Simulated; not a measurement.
# Co6F8, PBE +U: a self-consistent calculation at fixed positions

Program: an electronic-structure code (development build), plane waves with its own PAW datasets. The cell is a known structure type with other elements put in, at an estimated volume. It was generated, and needn't be a real material.

## Input

Lengths are in Å, energies in eV and positions fractional. Keys for the starting density, mixing and convergence are left out.

```yaml
crystal:
  lattice:
    - [0.0, 4.279084, 4.279084]
    - [4.279084, 0.0, 4.279084]
    - [4.279084, 4.279084, 0.0]
  atoms:
    - { symbol: Co, position: [0.125, 0.125, 0.125], spin: 3.0 }
    - { symbol: Co, position: [0.875, 0.875, 0.875], spin: 3.0 }
    - { symbol: Co, position: [0.5, 0.5, 0.5], spin: 3.0 }
    - { symbol: Co, position: [0.0, 0.5, 0.5], spin: 3.0 }
    - { symbol: Co, position: [0.5, 0.5, 0.0], spin: 3.0 }
    - { symbol: Co, position: [0.5, 0.0, 0.5], spin: 3.0 }
    - { symbol: F, position: [0.258, 0.258, 0.258] }
    - { symbol: F, position: [0.274, 0.742, 0.742] }
    - { symbol: F, position: [0.258, 0.258, 0.726] }
    - { symbol: F, position: [0.742, 0.274, 0.742] }
    - { symbol: F, position: [0.726, 0.258, 0.258] }
    - { symbol: F, position: [0.742, 0.742, 0.742] }
    - { symbol: F, position: [0.258, 0.726, 0.258] }
    - { symbol: F, position: [0.742, 0.742, 0.274] }
kpoints:
  mp_grid: { grid: [4, 4, 4], shift: [0.0, 0.0, 0.0] }
magnetization:
  spin_polarized: true
scf:
  occupations: { method: methfessel_paxton, width: 0.0709 }
hamiltonian:
  pseudopotentials: { kind: paw }
  xc: pbe
  hubbard:
    projectors: all-electron-ortho-atomic
    sites: [{ species: Co, l: d, u_eff: 2.06 }]
basis:
  ecutwfc: 420
```

## Result

- Free energy: -37211.4727 eV per cell, -2657.9623 eV per atom (its zero depends on the PAW datasets)
- Energy extrapolated to zero smearing: -37211.4721 eV per cell
- Valence electrons: 158
- k-points at the start of the run: 36 (the crystal's symmetry wasn't imposed)
- Spin: collinear
- Total spin moment of the cell: about 14.5 μB

Electrons near each atom are the smooth valence density's integral over a sphere (radii in Å: Co 1.39, F 0.96). The spheres may overlap, only waves up to 11 Å⁻¹ are summed, and the values aren't ionic charges. The spin moments are the program's own, from other spheres that don't overlap.

| Atom | Electrons | Spin moment, μB |
|---|---|---|
| Co 1 | 16.69 | 2.10 |
| Co 2 | 16.69 | 2.10 |
| Co 3 | 16.66 | 2.12 |
| Co 4 | 16.66 | 2.10 |
| Co 5 | 16.67 | 2.10 |
| Co 6 | 16.66 | 2.10 |
| F 7 | 6.78 | 0.08 |
| F 8 | 6.78 | 0.08 |
| F 9 | 6.78 | 0.08 |
| F 10 | 6.78 | 0.08 |
| F 11 | 6.78 | 0.08 |
| F 12 | 6.78 | 0.08 |
| F 13 | 6.78 | 0.08 |
| F 14 | 6.78 | 0.08 |

Long-wave Fourier components of the smooth valence density, as its integral over the cell times exp(-iG·r), in electrons:

| h k l | d, Å | Re | Im |
|---|---|---|---|
| 0 0 1 | 4.941 | -12.8 | 0.00 |
| 0 1 0 | 4.941 | -12.7 | 0.00 |
| 1 0 0 | 4.941 | -12.7 | 0.00 |
| 1 1 1 | 4.941 | 12.7 | 0.00 |
| 0 1 1 | 4.279 | -0.07 | 0.00 |
| 1 0 1 | 4.279 | -0.07 | 0.00 |
| 1 1 0 | 4.279 | 0.07 | 0.00 |
| 1 2 1 | 3.026 | -25.7 | 0.00 |
| 2 1 1 | 3.026 | -25.7 | 0.00 |
| 0 1 -1 | 3.026 | 25.6 | 0.00 |
| 1 0 -1 | 3.026 | 25.6 | 0.00 |
| 1 1 2 | 3.026 | -25.6 | 0.00 |
| 1 -1 0 | 3.026 | 25.6 | 0.00 |
| 0 1 2 | 2.580 | -38.7 | 0.00 |

A later search on this cell and these settings reached a state 1.1 meV per atom lower, so the state above isn't the ground state.
